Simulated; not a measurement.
# Li4Be4B4O11, r2SCAN: a self-consistent calculation at fixed positions

Program: an electronic-structure code (development build), plane waves with its own PAW datasets. The cell is a crystal's, with a point defect. It was generated, and needn't be a real material.

## Input

Lengths are in Å, energies in eV and positions fractional. Keys for the starting density, mixing and convergence are left out.

```yaml
crystal:
  lattice:
    - [2.77552, -1.462816, -5.426391]
    - [2.268929, 4.138456, -0.02087]
    - [4.127838, -2.634788, 5.446149]
  atoms:
    - { symbol: Li, position: [0.262448, 0.557373, 0.442016] }
    - { symbol: Li, position: [0.770366, 0.08069, 0.951228] }
    - { symbol: Li, position: [0.19879, 0.927099, 0.038415] }
    - { symbol: Li, position: [0.704485, 0.421952, 0.540019] }
    - { symbol: Be, position: [0.016926, 0.06088, 0.358675] }
    - { symbol: Be, position: [0.515817, 0.578005, 0.836197] }
    - { symbol: Be, position: [0.482552, 0.447513, 0.139647] }
    - { symbol: Be, position: [0.997185, 0.909379, 0.641077] }
    - { symbol: B, position: [0.398364, 0.071693, 0.657503] }
    - { symbol: B, position: [0.89538, 0.548276, 0.157454] }
    - { symbol: B, position: [0.09288, 0.44012, 0.821649] }
    - { symbol: B, position: [0.590186, 0.941555, 0.329336] }
    - { symbol: O, position: [0.458613, 0.354533, 0.674102] }
    - { symbol: O, position: [0.945203, 0.85761, 0.186548] }
    - { symbol: O, position: [0.028986, 0.128402, 0.839233] }
    - { symbol: O, position: [0.030218, 0.378321, 0.283265] }
    - { symbol: O, position: [0.536747, 0.895136, 0.789614] }
    - { symbol: O, position: [0.463164, 0.075692, 0.189653] }
    - { symbol: O, position: [0.953936, 0.60787, 0.72432] }
    - { symbol: O, position: [0.281747, 0.550602, 0.961213] }
    - { symbol: O, position: [0.801703, 0.026481, 0.46032] }
    - { symbol: O, position: [0.18961, 0.971522, 0.537077] }
    - { symbol: O, position: [0.713916, 0.466554, 0.046859] }
kpoints:
  mp_grid: { grid: [3, 4, 3], shift: [0.5, 0.5, 0.0] }
magnetization:
  spin_polarized: false
scf:
  occupations: { method: fermi_dirac }
  lower_state_search: "off"
hamiltonian:
  pseudopotentials: { kind: paw }
  xc: r2scan
total_charge: 2
basis:
  ecutwfc: 500
```

## Result

- Free energy: -8108.2740 eV per cell, -352.5337 eV per atom (its zero depends on the PAW datasets)
- Energy extrapolated to zero smearing: -8108.1839 eV per cell
- Valence electrons: 96
- k-points at the start of the run: 18
- Spin: not polarised

Electrons near each atom are the smooth valence density's integral over a sphere (radii in Å: Li 1.40, Be 1.31, B 1.15, O 0.95). The spheres may overlap, only waves up to 11 Å⁻¹ are summed, and the values aren't ionic charges.

| Atom | Electrons |
|---|---|
| Li 1 | 3.51 |
| Li 2 | 3.73 |
| Li 3 | 3.95 |
| Li 4 | 3.07 |
| Be 5 | 5.28 |
| Be 6 | 4.17 |
| Be 7 | 2.73 |
| Be 8 | 4.23 |
| B 9 | 5.08 |
| B 10 | 5.81 |
| B 11 | 5.29 |
| B 12 | 4.39 |
| O 13 | 5.98 |
| O 14 | 5.88 |
| O 15 | 5.77 |
| O 16 | 5.98 |
| O 17 | 5.95 |
| O 18 | 5.90 |
| O 19 | 6.05 |
| O 20 | 5.94 |
| O 21 | 5.89 |
| O 22 | 6.04 |
| O 23 | 6.08 |

Long-wave Fourier components of the smooth valence density, as its integral over the cell times exp(-iG·r), in electrons:

| h k l | d, Å | Re | Im |
|---|---|---|---|
| 0 0 1 | 6.955 | 3.98 | 4.93 |
| 1 0 0 | 5.959 | 7.47 | -0.10 |
| 1 0 -1 | 5.433 | -6.89 | 6.46 |
| 0 1 0 | 4.714 | 5.02 | -3.18 |
| 0 1 -1 | 3.989 | -7.47 | 5.57 |
| 1 0 1 | 3.959 | 3.00 | -4.27 |
| 0 1 1 | 3.821 | -8.52 | -0.80 |
| 1 -1 0 | 3.702 | -1.80 | -2.45 |
| 1 1 0 | 3.692 | -0.69 | 3.89 |
| 1 1 -1 | 3.621 | -2.15 | -5.24 |
| 1 0 -2 | 3.515 | -3.91 | -7.53 |
| 1 -1 -1 | 3.503 | -0.50 | -1.75 |
| 0 0 2 | 3.478 | -5.19 | -3.83 |
| 2 0 -1 | 3.110 | -0.77 | -4.58 |

This state isn't known to be the ground state.
